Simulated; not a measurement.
# Fe2C2O6, r2SCAN: a self-consistent calculation at fixed positions

Program: an electronic-structure code (development build), plane waves with its own PAW datasets. The cell matches entry 9016476 of the Crystallography Open Database, at 0.976 times its volume per atom.

## Input

Lengths are in Å, energies in eV and positions fractional. Keys for the starting density, mixing and convergence are left out.

```yaml
crystal:
  lattice:
    - [2.2328214, 1.28912454, 4.37438577]
    - [-2.2328214, 1.28912454, 4.37438577]
    - [0.0, -2.57823917, 4.37438577]
  atoms:
    - { symbol: Fe, position: [0.0, 0.0, 0.0] }
    - { symbol: Fe, position: [0.5, 0.5, 0.5] }
    - { symbol: C, position: [0.25, 0.25, 0.25] }
    - { symbol: C, position: [0.75, 0.75, 0.75] }
    - { symbol: O, position: [0.5288, 0.9712, 0.25] }
    - { symbol: O, position: [0.25, 0.5288, 0.9712] }
    - { symbol: O, position: [0.9712, 0.25, 0.5288] }
    - { symbol: O, position: [0.4712, 0.0288, 0.75] }
    - { symbol: O, position: [0.75, 0.4712, 0.0288] }
    - { symbol: O, position: [0.0288, 0.75, 0.4712] }
kpoints:
  mp_grid: { grid: [5, 5, 5], shift: [0.5, 0.5, 0.5] }
magnetization:
  spin_polarized: false
scf:
  occupations: { method: gaussian, width: 0.0399 }
  lower_state_search: "off"
hamiltonian:
  pseudopotentials: { kind: paw }
  xc: r2scan
basis:
  ecutwfc: 500
```

## Result

- Free energy: -12882.5841 eV per cell, -1288.2584 eV per atom (its zero depends on the PAW datasets)
- Energy extrapolated to zero smearing: -12882.5841 eV per cell
- Valence electrons: 76
- k-points at the start of the run: 19
- Spin: not polarised

Electrons near each atom are the smooth valence density's integral over a sphere (radii in Å: Fe 1.40, C 1.06, O 0.95). The spheres may overlap, only waves up to 11 Å⁻¹ are summed, and the values aren't ionic charges.

| Atom | Electrons |
|---|---|
| Fe 1 | 16.60 |
| Fe 2 | 16.60 |
| C 3 | 6.49 |
| C 4 | 6.49 |
| O 5 | 6.14 |
| O 6 | 6.14 |
| O 7 | 6.14 |
| O 8 | 6.14 |
| O 9 | 6.14 |
| O 10 | 6.14 |

Long-wave Fourier components of the smooth valence density, as its integral over the cell times exp(-iG·r), in electrons:

| h k l | d, Å | Re | Im |
|---|---|---|---|
| 1 0 1 | 3.332 | 13.6 | 0.00 |
| 0 1 1 | 3.332 | 13.6 | 0.00 |
| 1 1 0 | 3.332 | 13.6 | 0.00 |
| 1 1 2 | 2.502 | 28.6 | 0.00 |
| 2 1 1 | 2.502 | 28.6 | 0.00 |
| 1 2 1 | 2.502 | 28.6 | 0.00 |
| 1 -1 0 | 2.233 | 12.3 | 0.00 |
| 0 1 -1 | 2.233 | 12.3 | 0.00 |
| 1 0 -1 | 2.233 | 12.3 | 0.00 |
| 2 2 2 | 2.187 | -4.72 | 0.00 |
| 2 0 1 | 1.989 | -14.1 | 0.00 |
| 0 1 2 | 1.989 | -14.1 | 0.00 |
| 0 2 1 | 1.989 | 14.1 | 0.00 |
| 1 0 2 | 1.989 | 14.1 | 0.00 |

This state isn't known to be the ground state.
